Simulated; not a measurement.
# Ge2Cl5Rb2, a composed functional: a self-consistent calculation at fixed positions

Program: an electronic-structure code (development build), plane waves with its own PAW datasets. The cell is a crystal's, with a point defect. It was generated, and needn't be a real material.

## Input

Lengths are in Å, energies in eV and positions fractional. Keys for the starting density, mixing and convergence are left out.

```yaml
crystal:
  lattice:
    - [8.144493, -0.043672, -0.094822]
    - [-0.037948, 6.964932, 0.068385]
    - [-1.729786, 0.063757, 5.744603]
  atoms:
    - { symbol: Ge, position: [0.123701, 0.307415, 0.060315] }
    - { symbol: Ge, position: [0.888049, 0.797996, 0.922732] }
    - { symbol: Cl, position: [0.131364, 0.236353, 0.682339] }
    - { symbol: Cl, position: [0.318036, 0.007911, 0.15248] }
    - { symbol: Cl, position: [0.652907, 0.500577, 0.803177] }
    - { symbol: Cl, position: [0.667871, 0.041648, 0.794843] }
    - { symbol: Cl, position: [0.328853, 0.491161, 0.221302] }
    - { symbol: Rb, position: [0.689032, 0.305392, 0.322468] }
    - { symbol: Rb, position: [0.331315, 0.775008, 0.638682] }
kpoints:
  mp_grid: { grid: [3, 3, 3], shift: [0.0, 0.5, 0.5] }
magnetization:
  spin_polarized: false
scf:
  occupations: { method: fermi_dirac }
  lower_state_search: "off"
hamiltonian:
  pseudopotentials: { kind: paw }
  xc:
    exchange: { pbe: { weight: 1.0, kappa: 0.533, mu: 0.165 } }
    correlation: { pbe: { weight: 1.0, beta: 0.0793 } }
basis:
  ecutwfc: 420
```

## Result

- Free energy: -20310.4276 eV per cell, -2256.7142 eV per atom (its zero depends on the PAW datasets)
- Energy extrapolated to zero smearing: -20310.3745 eV per cell
- Valence electrons: 81
- k-points at the start of the run: 14
- Spin: not polarised

Electrons near each atom are the smooth valence density's integral over a sphere (radii in Å: Ge 1.40, Cl 1.28, Rb 1.40). The spheres may overlap, only waves up to 11 Å⁻¹ are summed, and the values aren't ionic charges.

| Atom | Electrons |
|---|---|
| Ge 1 | 12.86 |
| Ge 2 | 12.39 |
| Cl 3 | 6.19 |
| Cl 4 | 6.16 |
| Cl 5 | 6.14 |
| Cl 6 | 6.17 |
| Cl 7 | 6.32 |
| Rb 8 | 7.46 |
| Rb 9 | 7.45 |

Long-wave Fourier components of the smooth valence density, as its integral over the cell times exp(-iG·r), in electrons:

| h k l | d, Å | Re | Im |
|---|---|---|---|
| 1 0 0 | 7.771 | 4.27 | -5.52 |
| 0 1 0 | 6.964 | -1.67 | -7.83 |
| 0 0 1 | 5.723 | 20.2 | 6.32 |
| 1 0 -1 | 5.453 | 25.3 | -2.26 |
| 1 -1 0 | 5.198 | 8.38 | 4.64 |
| 1 1 0 | 5.174 | -5.92 | -1.26 |
| 0 1 1 | 4.464 | -12.1 | 6.60 |
| 0 1 -1 | 4.380 | 14.2 | -6.67 |
| 1 -1 -1 | 4.339 | 16.3 | -3.45 |
| 1 1 -1 | 4.249 | -17.6 | 8.42 |
| 1 0 1 | 4.064 | 2.78 | 3.41 |
| 2 0 0 | 3.886 | -14.8 | -4.82 |
| 2 0 -1 | 3.784 | -0.84 | -2.77 |
| 1 1 1 | 3.527 | -16.7 | 4.65 |

This state isn't known to be the ground state.
